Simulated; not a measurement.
# Sn2PNi2, a composed functional: a self-consistent calculation at fixed positions

Program: an electronic-structure code (development build), plane waves with its own PAW datasets. The cell is a known structure type with other elements put in, at an estimated volume. It was generated, and needn't be a real material.

## Input

Lengths are in Å, energies in eV and positions fractional. Keys for the starting density, mixing and convergence are left out.

```yaml
crystal:
  lattice:
    - [0.0, 4.20386, 0.0]
    - [4.20386, 0.0, 0.0]
    - [2.10193, 2.10193, -4.801315]
  atoms:
    - { symbol: Sn, position: [0.375, 0.375, 0.25] }
    - { symbol: Sn, position: [0.625, 0.625, 0.75] }
    - { symbol: P, position: [0.0, 0.0, 0.0] }
    - { symbol: Ni, position: [0.75, 0.25, 0.5] }
    - { symbol: Ni, position: [0.25, 0.75, 0.5] }
kpoints:
  mp_grid: { grid: [3, 3, 3], shift: [0, 0, 0] }
magnetization:
  spin_polarized: false
scf:
  occupations: { method: fermi_dirac }
hamiltonian:
  pseudopotentials: { kind: paw }
  xc: { exchange: pbesol, correlation: pbesol, exx: { coeff: 0.34 } }
basis:
  ecutwfc: 420
```

## Result

The hybrid ran on the mesh above. Its free energy and density were then corrected to a 5×5×4 mesh, by adding the change that a PBEsol run showed between the two meshes.

- Free energy: -24341.7225 eV per cell, -4868.3445 eV per atom (its zero depends on the PAW datasets)
- Valence electrons: 69
- k-points at the start of the run: 6
- Spin: not polarised

Electrons near each atom are the smooth valence density's integral over a sphere (radii in Å: Sn 1.40, P 1.39, Ni 1.38). The spheres may overlap, only waves up to 11 Å⁻¹ are summed, and the values aren't ionic charges.

| Atom | Electrons |
|---|---|
| Sn 1 | 12.72 |
| Sn 2 | 12.72 |
| P 3 | 3.96 |
| Ni 4 | 17.98 |
| Ni 5 | 17.98 |

Long-wave Fourier components of the smooth valence density, as its integral over the cell times exp(-iG·r), in electrons:

| h k l | d, Å | Re | Im |
|---|---|---|---|
| 0 0 1 | 4.801 | -28.8 | 0.00 |
| 0 1 0 | 3.851 | -11.2 | 0.00 |
| 0 1 1 | 3.851 | -11.2 | 0.00 |
| 1 0 0 | 3.851 | -11.2 | 0.00 |
| 1 0 1 | 3.851 | -11.2 | 0.00 |
| 1 1 1 | 2.973 | -9.54 | 0.00 |
| 1 -1 0 | 2.973 | -9.54 | 0.00 |
| 0 1 2 | 2.547 | 10.8 | 0.00 |
| 0 1 -1 | 2.547 | 10.8 | 0.00 |
| 1 0 2 | 2.547 | 10.8 | 0.00 |
| 1 0 -1 | 2.547 | 10.8 | 0.00 |
| 1 1 0 | 2.527 | 26.0 | 0.00 |
| 1 1 2 | 2.527 | 26.0 | 0.00 |
| 1 -1 1 | 2.527 | 26.0 | 0.00 |

This state isn't known to be the ground state.
